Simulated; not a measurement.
# Se4Ga4, PBE0: a self-consistent calculation at fixed positions

Program: an electronic-structure code (development build), plane waves with its own PAW datasets. The cell is strained, with displaced atoms. It was generated, and needn't be a real material.

## Input

Lengths are in Å, energies in eV and positions fractional. Keys for the starting density, mixing and convergence are left out.

```yaml
crystal:
  lattice:
    - [1.85164, 3.247761, 0.011489]
    - [-1.752963, 3.19079, -0.041156]
    - [0.2239, -0.072847, 16.141693]
  atoms:
    - { symbol: Se, position: [0.676128, 0.71301, 0.13577] }
    - { symbol: Se, position: [0.748884, 0.555387, 0.83648] }
    - { symbol: Ga, position: [0.349818, 0.299118, 0.430836] }
    - { symbol: Ga, position: [0.370947, 0.337164, 0.567124] }
    - { symbol: Ga, position: [0.95189, 0.008478, 0.082701] }
    - { symbol: Ga, position: [0.014967, 0.996963, 0.927295] }
    - { symbol: Se, position: [0.932658, 0.961563, 0.35388] }
    - { symbol: Se, position: [0.010759, 0.949583, 0.64175] }
kpoints:
  mp_grid: { grid: [3, 4, 1], shift: [0, 0, 0] }
magnetization:
  spin_polarized: false
scf:
  occupations: { method: cold, width: 0.1497 }
hamiltonian:
  pseudopotentials: { kind: paw }
  xc: pbe0
basis:
  ecutwfc: 420
```

## Result

The hybrid ran on the mesh above. Its free energy and density were then corrected to a 6×6×2 mesh, by adding the change that a PBE run showed between the two meshes.

- Free energy: -37018.3016 eV per cell, -4627.2877 eV per atom (its zero depends on the PAW datasets)
- Valence electrons: 116
- k-points at the start of the run: 7
- Spin: not polarised

Electrons near each atom are the smooth valence density's integral over a sphere (radii in Å: Se 1.40, Ga 1.40). The spheres may overlap, only waves up to 11 Å⁻¹ are summed, and the values aren't ionic charges.

| Atom | Electrons |
|---|---|
| Se 1 | 15.49 |
| Se 2 | 15.04 |
| Ga 3 | 12.40 |
| Ga 4 | 12.42 |
| Ga 5 | 12.63 |
| Ga 6 | 12.02 |
| Se 7 | 15.20 |
| Se 8 | 15.19 |

Long-wave Fourier components of the smooth valence density, as its integral over the cell times exp(-iG·r), in electrons:

| h k l | d, Å | Re | Im |
|---|---|---|---|
| 0 0 1 | 16.136 | -1.66 | 0.54 |
| 0 0 2 | 8.068 | 13.4 | -2.29 |
| 0 0 3 | 5.379 | -4.21 | -6.05 |
| 0 0 4 | 4.034 | -52.5 | -7.51 |
| 0 0 5 | 3.227 | 0.08 | 2.61 |
| 1 1 0 | 3.218 | 17.9 | 10.1 |
| 1 0 0 | 3.186 | 22.9 | 12.9 |
| 1 1 -1 | 3.162 | -4.35 | -35.8 |
| 1 1 1 | 3.150 | 11.4 | -24.3 |
| 1 0 1 | 3.138 | 13.8 | 28.4 |
| 1 0 -1 | 3.114 | 6.50 | 21.0 |
| 0 1 0 | 3.102 | 19.3 | 3.84 |
| 0 1 -1 | 3.063 | -0.70 | 28.8 |
| 0 1 1 | 3.030 | 6.37 | 11.5 |

This state isn't known to be the ground state.
